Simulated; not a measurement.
# Bi2Zn2, r2SCAN with spin-orbit coupling: a self-consistent calculation at fixed positions

Program: an electronic-structure code (development build), plane waves with its own PAW datasets. The cell is strained, with displaced atoms. It was generated, and needn't be a real material.

## Input

Lengths are in Å, energies in eV and positions fractional. Keys for the starting density, mixing and convergence are left out.

```yaml
crystal:
  lattice:
    - [2.21675, 3.850141, -0.024254]
    - [-2.225496, 3.855191, -0.002467]
    - [-0.035122, -0.024871, 7.152717]
  atoms:
    - { symbol: Bi, position: [0.342882, 0.301907, 0.383827] }
    - { symbol: Bi, position: [0.648507, 0.682422, 0.875936] }
    - { symbol: Zn, position: [0.321579, 0.335646, 0.000523] }
    - { symbol: Zn, position: [0.65298, 0.654425, 0.512658] }
kpoints:
  mp_grid: { grid: [5, 5, 3], shift: [0.0, 0.0, 0.5] }
magnetization:
  noncollinear: true
  spin_orbit: true
scf:
  occupations: { method: fermi_dirac }
hamiltonian:
  pseudopotentials: { kind: paw_fr }
  xc: r2scan
basis:
  ecutwfc: 500
```

## Result

- Free energy: -31400.8070 eV per cell, -7850.2018 eV per atom (its zero depends on the PAW datasets)
- Energy extrapolated to zero smearing: -31400.7734 eV per cell
- Valence electrons: 54
- k-points at the start of the run: 38
- Spin: spinor wavefunctions, with every site's spin moment under 0.01 μB

Electrons near each atom are the smooth valence density's integral over a sphere (radii in Å: Bi 1.40, Zn 1.40). The spheres may overlap, only waves up to 11 Å⁻¹ are summed, and the values aren't ionic charges.

| Atom | Electrons |
|---|---|
| Bi 1 | 12.93 |
| Bi 2 | 12.98 |
| Zn 3 | 11.20 |
| Zn 4 | 11.26 |

Long-wave Fourier components of the smooth valence density, as its integral over the cell times exp(-iG·r), in electrons:

| h k l | d, Å | Re | Im |
|---|---|---|---|
| 0 0 1 | 7.152 | -0.41 | 1.32 |
| 1 1 0 | 3.853 | -19.5 | -1.80 |
| 0 1 0 | 3.852 | -17.5 | -0.66 |
| 1 0 0 | 3.845 | -20.9 | -1.06 |
| 0 0 2 | 3.576 | 19.4 | 17.1 |
| 1 0 -1 | 3.403 | 11.8 | -3.86 |
| 1 1 -1 | 3.402 | -11.7 | 4.66 |
| 0 1 1 | 3.399 | -12.0 | -4.03 |
| 0 1 -1 | 3.385 | 11.9 | -1.91 |
| 1 1 1 | 3.382 | 10.1 | 5.39 |
| 1 0 1 | 3.369 | -9.47 | -5.59 |
| 1 0 -2 | 2.634 | -9.42 | 5.73 |
| 1 1 -2 | 2.630 | -6.98 | 6.78 |
| 0 1 2 | 2.627 | -7.40 | -5.19 |

This state isn't known to be the ground state.
